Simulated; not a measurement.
# Zr, a composed functional: a self-consistent calculation at fixed positions

Program: an electronic-structure code (development build), plane waves with its own PAW datasets. The system is an isolated atom, molecule or cluster in a periodic box.

## Input

Lengths are in Å, energies in eV and positions fractional. Keys for the starting density, mixing and convergence are left out.

```yaml
crystal:
  lattice:
    - [11.685948, 0.0, 0.0]
    - [0.0, 11.747011, 0.0]
    - [0.0, 0.0, 10.999943]
  atoms:
    - { symbol: Zr, position: [0.459558, 0.970064, 0.840194] }
kpoints:
  mp_grid: { grid: [1, 1, 1], shift: [0.0, 0.0, 0.0] }
magnetization:
  spin_polarized: false
scf:
  occupations: { method: fermi_dirac }
  lower_state_search: "off"
hamiltonian:
  pseudopotentials: { kind: paw }
  xc: { exchange: { rpw86: 0.14, slater: 0.86 }, correlation: lda }
basis:
  ecutwfc: 420
```

## Result

- Free energy: -4096.9029 eV per cell, -4096.9029 eV per atom (its zero depends on the PAW datasets)
- Energy extrapolated to zero smearing: -4096.6520 eV per cell
- Valence electrons: 12
- k-points at the start of the run: 1
- Spin: not polarised

Electrons near each atom are the smooth valence density's integral over a sphere (radii in Å: Zr 1.40). The spheres may overlap, only waves up to 11 Å⁻¹ are summed, and the values aren't ionic charges.

| Atom | Electrons |
|---|---|
| Zr 1 | 9.68 |

Long-wave Fourier components of the smooth valence density, as its integral over the cell times exp(-iG·r), in electrons:

| h k l | d, Å | Re | Im |
|---|---|---|---|
| 0 1 0 | 11.747 | 11.0 | 2.10 |
| 1 0 0 | 11.686 | -10.9 | -2.82 |
| 0 0 1 | 11.000 | 5.98 | 9.40 |
| 1 1 0 | 8.285 | -9.56 | -4.52 |
| 1 -1 0 | 8.285 | -10.6 | -0.70 |
| 0 1 1 | 8.029 | 3.88 | 9.75 |
| 0 1 -1 | 8.029 | 7.19 | -7.64 |
| 1 0 1 | 8.010 | -3.22 | -9.98 |
| 1 0 -1 | 8.010 | -7.67 | 7.14 |
| 1 1 1 | 6.618 | -1.23 | -9.83 |
| 1 1 -1 | 6.618 | -8.38 | 5.28 |
| 1 -1 1 | 6.618 | -4.76 | -8.69 |
| 1 -1 -1 | 6.618 | -5.86 | 7.99 |
| 0 2 0 | 5.873 | 8.80 | 3.48 |

This state isn't known to be the ground state.
